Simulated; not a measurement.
# O2Sm2Te, LDA +U with spin-orbit coupling: a self-consistent calculation at fixed positions

Program: an electronic-structure code (development build), plane waves with its own PAW datasets. The cell matches entry 1522149 of the Crystallography Open Database, at 0.986 times its volume per atom.

## Input

Lengths are in Å, energies in eV and positions fractional. Keys for the starting density, mixing and convergence are left out.

```yaml
crystal:
  lattice:
    - [0.0, 3.979813, 0.0]
    - [3.979813, 0.0, 0.0]
    - [1.989907, 1.989907, -6.298243]
  atoms:
    - { symbol: O, position: [0.25, 0.75, 0.5] }
    - { symbol: O, position: [0.75, 0.25, 0.5] }
    - { symbol: Sm, position: [0.33996, 0.33996, 0.32008], spin: 5, spin_axis: [0.28846, 0.28846, -0.91301] }
    - { symbol: Sm, position: [0.66004, 0.66004, 0.67992], spin: -5, spin_axis: [0.28846, 0.28846, -0.91301] }
    - { symbol: Te, position: [0.0, 0.0, 0.0] }
kpoints:
  mp_grid: { grid: [5, 5, 3], shift: [0.0, 0.0, 0.0] }
magnetization:
  noncollinear: true
  spin_orbit: true
scf:
  occupations: { method: fermi_dirac }
hamiltonian:
  pseudopotentials: { kind: paw_fr }
  xc: lda
  hubbard:
    projectors: all-electron-ortho-atomic
    sites: [{ species: Sm, l: f, u_eff: 5.9 }]
basis:
  ecutwfc: 420
```

## Result

- Free energy: -24060.3764 eV per cell, -4812.0753 eV per atom (its zero depends on the PAW datasets)
- Energy extrapolated to zero smearing: -24060.3589 eV per cell
- Valence electrons: 60
- k-points at the start of the run: 40
- Spin: spinor wavefunctions
- Total spin moment of the cell: about (0.0, 0.0, 0.0) μB

Electrons near each atom are the smooth valence density's integral over a sphere (radii in Å: O 0.95, Sm 1.40, Te 1.40). The spheres may overlap, only waves up to 11 Å⁻¹ are summed, and the values aren't ionic charges. The spin moments are the program's own, under a smooth weight round each atom that overlaps its neighbours', so an atom can show some of a neighbour's spin and they needn't add up to the total.

| Atom | Electrons | Spin moment (x, y, z), μB |
|---|---|---|
| O 1 | 5.71 | 0.00, 0.00, 0.00 |
| O 2 | 5.71 | 0.00, 0.00, 0.00 |
| Sm 3 | 13.70 | -1.43, -1.43, -4.28 |
| Sm 4 | 13.70 | 1.43, 1.43, 4.28 |
| Te 5 | 14.22 | 0.00, 0.00, 0.00 |

Eigenvalues of the Hubbard occupation matrices (spin and orbital together):

- Sm 3 4f: 0.00 0.01 0.01 0.01 0.01 0.01 0.01 0.02 0.05 1.00 1.00 1.00 1.00 1.00
- Sm 4 4f: 0.00 0.01 0.01 0.01 0.01 0.01 0.01 0.02 0.05 1.00 1.00 1.00 1.00 1.00

Long-wave Fourier components of the smooth valence density, as its integral over the cell times exp(-iG·r), in electrons:

| h k l | d, Å | Re | Im |
|---|---|---|---|
| 0 0 1 | 6.298 | -8.86 | 0.00 |
| 0 1 1 | 3.795 | 0.16 | 0.00 |
| 1 0 1 | 3.795 | 0.16 | 0.00 |
| 0 1 0 | 3.795 | 0.16 | 0.00 |
| 1 0 0 | 3.795 | 0.16 | 0.00 |
| 0 0 2 | 3.149 | 7.72 | 0.00 |
| 0 1 2 | 2.889 | 25.6 | 0.00 |
| 1 0 2 | 2.889 | 25.6 | 0.00 |
| 0 1 -1 | 2.889 | 25.6 | 0.00 |
| 1 0 -1 | 2.889 | 25.6 | 0.00 |
| 1 -1 0 | 2.814 | 16.3 | 0.00 |
| 1 1 1 | 2.814 | 16.3 | 0.00 |
| 1 1 2 | 2.569 | 9.90 | 0.00 |
| 1 -1 1 | 2.569 | 9.91 | 0.00 |

This state isn't known to be the ground state. An open f shell has many self-consistent states, and a run often ends in a higher one.
